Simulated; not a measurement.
# Ge2Pt8Cd2Li4, a composed functional: a self-consistent calculation at fixed positions

Program: an electronic-structure code (development build), plane waves with its own PAW datasets. The cell is a known structure type with other elements put in, at an estimated volume. It was generated, and needn't be a real material.

## Input

Lengths are in Å, energies in eV and positions fractional. Keys for the starting density, mixing and convergence are left out.

```yaml
crystal:
  lattice:
    - [7.371706, 0.0, 0.0]
    - [0.0, 6.072776, 0.0]
    - [0.0, 0.0, 5.695309]
  atoms:
    - { symbol: Ge, position: [0.5, 0.187, 0.001] }
    - { symbol: Ge, position: [0.0, 0.813, 0.501] }
    - { symbol: Pt, position: [0.5, 0.194, 0.38] }
    - { symbol: Pt, position: [0.0, 0.806, 0.88] }
    - { symbol: Pt, position: [0.286, 0.34, 0.893] }
    - { symbol: Pt, position: [0.214, 0.66, 0.393] }
    - { symbol: Pt, position: [0.714, 0.34, 0.893] }
    - { symbol: Pt, position: [0.786, 0.66, 0.393] }
    - { symbol: Cd, position: [0.0, 0.179, 0.0] }
    - { symbol: Cd, position: [0.5, 0.821, 0.5] }
    - { symbol: Li, position: [0.259, 0.333, 0.51] }
    - { symbol: Li, position: [0.241, 0.667, 0.01] }
    - { symbol: Li, position: [0.741, 0.333, 0.51] }
    - { symbol: Li, position: [0.759, 0.667, 0.01] }
    - { symbol: Pt, position: [0.0, 0.16, 0.441] }
    - { symbol: Pt, position: [0.5, 0.84, 0.941] }
kpoints:
  mp_grid: { grid: [3, 3, 3], shift: [0.5, 0.0, 0.0] }
magnetization:
  spin_polarized: false
scf:
  occupations: { method: fermi_dirac }
  lower_state_search: "off"
hamiltonian:
  pseudopotentials: { kind: paw }
  xc: { exchange: rpw86, correlation: pbe }
basis:
  ecutwfc: 420
```

## Result

- Free energy: -126869.5896 eV per cell, -7929.3493 eV per atom (its zero depends on the PAW datasets)
- Energy extrapolated to zero smearing: -126869.5312 eV per cell
- Valence electrons: 224
- k-points at the start of the run: 8
- Spin: not polarised

Electrons near each atom are the smooth valence density's integral over a sphere (radii in Å: Ge 1.40, Pt 1.40, Cd 1.40, Li 1.40). The spheres may overlap, only waves up to 11 Å⁻¹ are summed, and the values aren't ionic charges.

| Atom | Electrons |
|---|---|
| Ge 1 | 16.27 |
| Ge 2 | 16.27 |
| Pt 3 | 17.37 |
| Pt 4 | 17.37 |
| Pt 5 | 17.64 |
| Pt 6 | 17.64 |
| Pt 7 | 17.64 |
| Pt 8 | 17.64 |
| Cd 9 | 19.40 |
| Cd 10 | 19.40 |
| Li 11 | 4.74 |
| Li 12 | 4.74 |
| Li 13 | 4.74 |
| Li 14 | 4.74 |
| Pt 15 | 17.26 |
| Pt 16 | 17.26 |

Long-wave Fourier components of the smooth valence density, as its integral over the cell times exp(-iG·r), in electrons:

| h k l | d, Å | Re | Im |
|---|---|---|---|
| 0 1 0 | 6.073 | 14.0 | 0.00 |
| 1 1 0 | 4.687 | 0.00 | 5.81 |
| 1 -1 0 | 4.687 | 0.00 | -5.81 |
| 1 0 1 | 4.507 | -5.56 | 1.32 |
| 1 0 -1 | 4.507 | -5.56 | -1.32 |
| 0 1 1 | 4.154 | 3.08 | -37.6 |
| 0 1 -1 | 4.154 | -3.08 | -37.6 |
| 2 0 0 | 3.686 | 48.2 | 0.00 |
| 1 1 1 | 3.619 | 2.96 | 4.96 |
| 1 1 -1 | 3.619 | 2.96 | -4.96 |
| 1 -1 1 | 3.619 | 2.96 | 4.96 |
| 1 -1 -1 | 3.619 | 2.96 | -4.96 |
| 2 1 0 | 3.151 | 65.4 | 0.00 |
| 2 -1 0 | 3.151 | 65.4 | 0.00 |

This state isn't known to be the ground state.
